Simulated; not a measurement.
# Ho2O2Cl2, a composed functional: a self-consistent calculation at fixed positions

Program: an electronic-structure code (development build), plane waves with its own PAW datasets. The cell is a known structure type with other elements put in, then strained and with its atoms displaced. It was generated, and needn't be a real material.

## Input

Lengths are in Å, energies in eV and positions fractional. Keys for the starting density, mixing and convergence are left out.

```yaml
crystal:
  lattice:
    - [3.988135, 0.050003, -0.051132]
    - [0.050003, 3.902537, 0.071665]
    - [-0.086303, 0.120959, 6.668625]
  atoms:
    - { symbol: Ho, position: [0.998562, 0.448345, 0.169738] }
    - { symbol: Ho, position: [0.503749, 0.999864, 0.862893] }
    - { symbol: O, position: [0.993182, 0.985931, 0.00793] }
    - { symbol: O, position: [0.534288, 0.512764, 0.996262] }
    - { symbol: Cl, position: [0.96391, 0.458464, 0.624096] }
    - { symbol: Cl, position: [0.48051, 0.991346, 0.377417] }
kpoints:
  mp_grid: { grid: [5, 5, 3], shift: [0.5, 0.5, 0.0] }
magnetization:
  spin_polarized: false
scf:
  occupations: { method: fermi_dirac, width: 0.031 }
  lower_state_search: "off"
hamiltonian:
  pseudopotentials: { kind: paw }
  xc: { exchange: b88, correlation: lyp }
basis:
  ecutwfc: 420
```

## Result

- Free energy: -25996.9489 eV per cell, -4332.8248 eV per atom (its zero depends on the PAW datasets)
- Energy extrapolated to zero smearing: -25996.8866 eV per cell
- Valence electrons: 68
- k-points at the start of the run: 38
- Spin: not polarised

Electrons near each atom are the smooth valence density's integral over a sphere (radii in Å: Ho 1.40, O 0.95, Cl 1.28). The spheres may overlap, only waves up to 11 Å⁻¹ are summed, and the values aren't ionic charges.

| Atom | Electrons |
|---|---|
| Ho 1 | 19.02 |
| Ho 2 | 19.12 |
| O 3 | 5.76 |
| O 4 | 5.77 |
| Cl 5 | 6.24 |
| Cl 6 | 6.24 |

Long-wave Fourier components of the smooth valence density, as its integral over the cell times exp(-iG·r), in electrons:

| h k l | d, Å | Re | Im |
|---|---|---|---|
| 0 0 1 | 6.663 | 23.9 | -2.27 |
| 1 0 0 | 3.986 | 0.06 | 2.35 |
| 0 1 0 | 3.900 | 0.95 | -5.10 |
| 1 0 -1 | 3.461 | -1.08 | 19.9 |
| 0 1 1 | 3.421 | -0.43 | 16.3 |
| 1 0 1 | 3.382 | -3.47 | -17.2 |
| 0 0 2 | 3.332 | -0.03 | 1.78 |
| 0 1 -1 | 3.313 | 5.79 | -17.7 |
| 1 1 0 | 2.825 | -22.7 | -6.72 |
| 1 -1 0 | 2.752 | -22.4 | 3.37 |
| 1 1 1 | 2.608 | -4.81 | -0.19 |
| 1 1 -1 | 2.593 | 1.30 | -2.07 |
| 1 0 -2 | 2.590 | -5.37 | 29.4 |
| 1 -1 -1 | 2.584 | -4.25 | 0.57 |

This state isn't known to be the ground state.
